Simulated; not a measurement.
# Na2H6SnO6, a composed functional: a self-consistent calculation at fixed positions

Program: an electronic-structure code (development build), plane waves with its own PAW datasets. The cell is disordered. It was generated, and needn't be a real material.

## Input

Lengths are in Å, energies in eV and positions fractional. Keys for the starting density, mixing and convergence are left out.

```yaml
crystal:
  lattice:
    - [5.803884, 1.21755, -0.308498]
    - [-0.233144, 4.92218, -1.298115]
    - [-0.600211, -0.966229, 5.599924]
  atoms:
    - { symbol: Na, position: [0.473982, 0.67983, 0.579732] }
    - { symbol: Na, position: [0.110677, 0.18443, 0.437204] }
    - { symbol: H, position: [0.752373, 0.412684, 0.314007] }
    - { symbol: H, position: [0.5873, 0.960861, 0.023854] }
    - { symbol: H, position: [0.334899, 0.476198, 0.820201] }
    - { symbol: H, position: [0.863724, 0.635887, 0.506071] }
    - { symbol: H, position: [0.713604, 0.590326, 0.082755] }
    - { symbol: H, position: [0.449861, 0.996938, 0.236575] }
    - { symbol: Sn, position: [0.005909, 0.708844, 0.914291] }
    - { symbol: O, position: [0.536675, 0.223889, 0.810351] }
    - { symbol: O, position: [0.346054, 0.406835, 0.079204] }
    - { symbol: O, position: [0.7859, 0.162222, 0.04295] }
    - { symbol: O, position: [0.836824, 0.266901, 0.779042] }
    - { symbol: O, position: [0.670077, 0.143645, 0.443432] }
    - { symbol: O, position: [0.13803, 0.122346, 0.882606] }
kpoints:
  mp_grid: { grid: [3, 4, 4], shift: [0.0, 0.0, 0.5] }
magnetization:
  spin_polarized: false
scf:
  occupations: { method: fermi_dirac }
  lower_state_search: "off"
hamiltonian:
  pseudopotentials: { kind: paw }
  xc: { exchange: rpw86, correlation: lyp }
basis:
  ecutwfc: 420
```

## Result

- Free energy: -12577.2589 eV per cell, -838.4839 eV per atom (its zero depends on the PAW datasets)
- Energy extrapolated to zero smearing: -12577.1650 eV per cell
- Valence electrons: 74
- k-points at the start of the run: 24
- Spin: not polarised

Electrons near each atom are the smooth valence density's integral over a sphere (radii in Å: Na 1.40, H 0.66, Sn 1.40, O 0.95). The spheres may overlap, only waves up to 11 Å⁻¹ are summed, and the values aren't ionic charges.

| Atom | Electrons |
|---|---|
| Na 1 | 8.24 |
| Na 2 | 8.27 |
| H 3 | 0.48 |
| H 4 | 0.48 |
| H 5 | 0.55 |
| H 6 | 0.61 |
| H 7 | 0.49 |
| H 8 | 0.51 |
| Sn 9 | 12.07 |
| O 10 | 5.32 |
| O 11 | 5.34 |
| O 12 | 5.44 |
| O 13 | 5.35 |
| O 14 | 5.33 |
| O 15 | 5.37 |

Long-wave Fourier components of the smooth valence density, as its integral over the cell times exp(-iG·r), in electrons:

| h k l | d, Å | Re | Im |
|---|---|---|---|
| 1 0 0 | 5.803 | 4.78 | 2.43 |
| 0 0 1 | 5.170 | 8.09 | 13.1 |
| 0 1 0 | 4.629 | 1.71 | -14.6 |
| 0 1 -1 | 4.404 | 0.12 | 2.45 |
| 1 0 -1 | 4.145 | 11.6 | -2.23 |
| 1 1 -1 | 3.925 | -0.10 | 14.7 |
| 1 1 0 | 3.809 | 8.69 | 3.92 |
| 1 0 1 | 3.627 | 8.38 | 1.96 |
| 1 -1 0 | 3.454 | 0.25 | 3.28 |
| 1 -1 1 | 3.200 | 2.76 | -15.8 |
| 0 1 1 | 2.928 | -4.57 | -1.37 |
| 2 0 0 | 2.901 | 8.04 | -4.15 |
| 0 1 -2 | 2.760 | -7.16 | -5.23 |
| 1 1 -2 | 2.714 | 3.51 | 6.25 |

This state isn't known to be the ground state.
